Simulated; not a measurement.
# Ag2Fe2S4, PBE: a self-consistent calculation at fixed positions

Program: an electronic-structure code (development build), plane waves with its own PAW datasets. The cell is strained, with displaced atoms. It was generated, and needn't be a real material.

## Input

Lengths are in Å, energies in eV and positions fractional. Keys for the starting density, mixing and convergence are left out.

```yaml
crystal:
  lattice:
    - [-0.010829, 5.504962, 0.005873]
    - [5.485545, -0.010829, 0.025195]
    - [2.712224, 2.741208, -5.442437]
  atoms:
    - { symbol: Ag, position: [0.003769, 0.018895, 0.972854] }
    - { symbol: Ag, position: [0.775164, 0.329254, 0.451916] }
    - { symbol: Fe, position: [0.552411, 0.544873, 0.957185] }
    - { symbol: Fe, position: [0.279402, 0.808246, 0.488568] }
    - { symbol: S, position: [0.37047, 0.341235, 0.77306] }
    - { symbol: S, position: [0.576416, 0.126056, 0.266103] }
    - { symbol: S, position: [0.824289, 0.839701, 0.797545] }
    - { symbol: S, position: [0.156216, 0.619882, 0.227818] }
kpoints:
  mp_grid: { grid: [4, 4, 4], shift: [0.5, 0.5, 0.5] }
magnetization:
  spin_polarized: false
scf:
  occupations: { method: fermi_dirac }
  lower_state_search: "off"
hamiltonian:
  pseudopotentials: { kind: paw }
  xc: pbe
basis:
  ecutwfc: 420
```

## Result

- Free energy: -27747.1966 eV per cell, -3468.3996 eV per atom (its zero depends on the PAW datasets)
- Energy extrapolated to zero smearing: -27747.0295 eV per cell
- Valence electrons: 94
- k-points at the start of the run: 32
- Spin: not polarised

Electrons near each atom are the smooth valence density's integral over a sphere (radii in Å: Ag 1.40, Fe 1.40, S 1.32). The spheres may overlap, only waves up to 11 Å⁻¹ are summed, and the values aren't ionic charges.

| Atom | Electrons |
|---|---|
| Ag 1 | 18.32 |
| Ag 2 | 18.28 |
| Fe 3 | 16.21 |
| Fe 4 | 15.62 |
| S 5 | 5.44 |
| S 6 | 5.60 |
| S 7 | 6.01 |
| S 8 | 5.44 |

Long-wave Fourier components of the smooth valence density, as its integral over the cell times exp(-iG·r), in electrons:

| h k l | d, Å | Re | Im |
|---|---|---|---|
| 0 0 1 | 5.458 | 2.27 | 0.44 |
| 1 0 0 | 4.920 | 0.34 | 5.37 |
| 0 1 0 | 4.920 | -0.29 | 0.70 |
| 1 0 1 | 4.911 | 4.56 | 1.38 |
| 0 1 1 | 4.883 | 0.83 | 4.78 |
| 1 -1 0 | 3.893 | 1.19 | -7.03 |
| 1 1 1 | 3.878 | 1.64 | 6.49 |
| 1 -1 1 | 3.177 | 47.0 | 27.9 |
| 1 1 0 | 3.173 | 40.3 | -12.2 |
| 1 -1 -1 | 3.162 | 49.9 | -13.6 |
| 1 1 2 | 3.149 | 48.4 | -14.8 |
| 0 1 -1 | 3.045 | 6.38 | 1.77 |
| 1 0 -1 | 3.038 | 2.19 | 3.52 |
| 1 0 2 | 3.032 | -5.07 | 1.68 |

This state isn't known to be the ground state.
